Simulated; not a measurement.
# IrSbOs, PBE: a self-consistent calculation at fixed positions

Program: an electronic-structure code (development build), plane waves with its own PAW datasets. The cell is a known structure type with other elements put in, then strained and with its atoms displaced. It was generated, and needn't be a real material.

## Input

Lengths are in Å, energies in eV and positions fractional. Keys for the starting density, mixing and convergence are left out.

```yaml
crystal:
  lattice:
    - [0.02195, 3.065332, 3.110065]
    - [3.073637, 0.03782, 3.094195]
    - [3.079418, 3.055243, 0.032039]
  atoms:
    - { symbol: Ir, position: [0.261085, 0.241928, 0.235534] }
    - { symbol: Sb, position: [0.986884, 0.009448, 0.019893] }
    - { symbol: Os, position: [0.509869, 0.517977, 0.479092] }
kpoints:
  mp_grid: { grid: [5, 5, 5], shift: [0.0, 0.0, 0.5] }
magnetization:
  spin_polarized: false
scf:
  occupations: { method: fermi_dirac }
  lower_state_search: "off"
hamiltonian:
  pseudopotentials: { kind: paw }
  xc: pbe
basis:
  ecutwfc: 420
```

## Result

- Free energy: -29802.4178 eV per cell, -9934.1393 eV per atom (its zero depends on the PAW datasets)
- Energy extrapolated to zero smearing: -29802.3346 eV per cell
- Valence electrons: 48
- k-points at the start of the run: 63
- Spin: not polarised

Electrons near each atom are the smooth valence density's integral over a sphere (radii in Å: Ir 1.40, Sb 1.40, Os 1.40). The spheres may overlap, only waves up to 11 Å⁻¹ are summed, and the values aren't ionic charges.

| Atom | Electrons |
|---|---|
| Ir 1 | 16.29 |
| Sb 2 | 13.30 |
| Os 3 | 14.80 |

Long-wave Fourier components of the smooth valence density, as its integral over the cell times exp(-iG·r), in electrons:

| h k l | d, Å | Re | Im |
|---|---|---|---|
| 1 1 1 | 3.574 | -1.43 | 11.0 |
| 1 0 0 | 3.540 | -1.36 | -9.96 |
| 0 0 1 | 3.524 | 0.53 | -14.0 |
| 0 1 0 | 3.515 | 0.09 | -10.8 |
| 1 1 0 | 3.086 | 8.02 | -1.25 |
| 0 1 1 | 3.065 | 8.07 | -2.93 |
| 1 0 1 | 3.041 | 8.05 | 0.05 |
| 2 1 1 | 2.183 | 18.9 | -0.73 |
| 1 2 1 | 2.180 | 18.8 | -1.15 |
| 1 0 -1 | 2.169 | 18.5 | -0.86 |
| 1 1 2 | 2.169 | 18.5 | 0.13 |
| 0 1 -1 | 2.149 | 18.4 | -1.25 |
| 1 -1 0 | 2.149 | 18.5 | 0.41 |
| 2 2 1 | 1.869 | 1.26 | -4.31 |

This state isn't known to be the ground state.
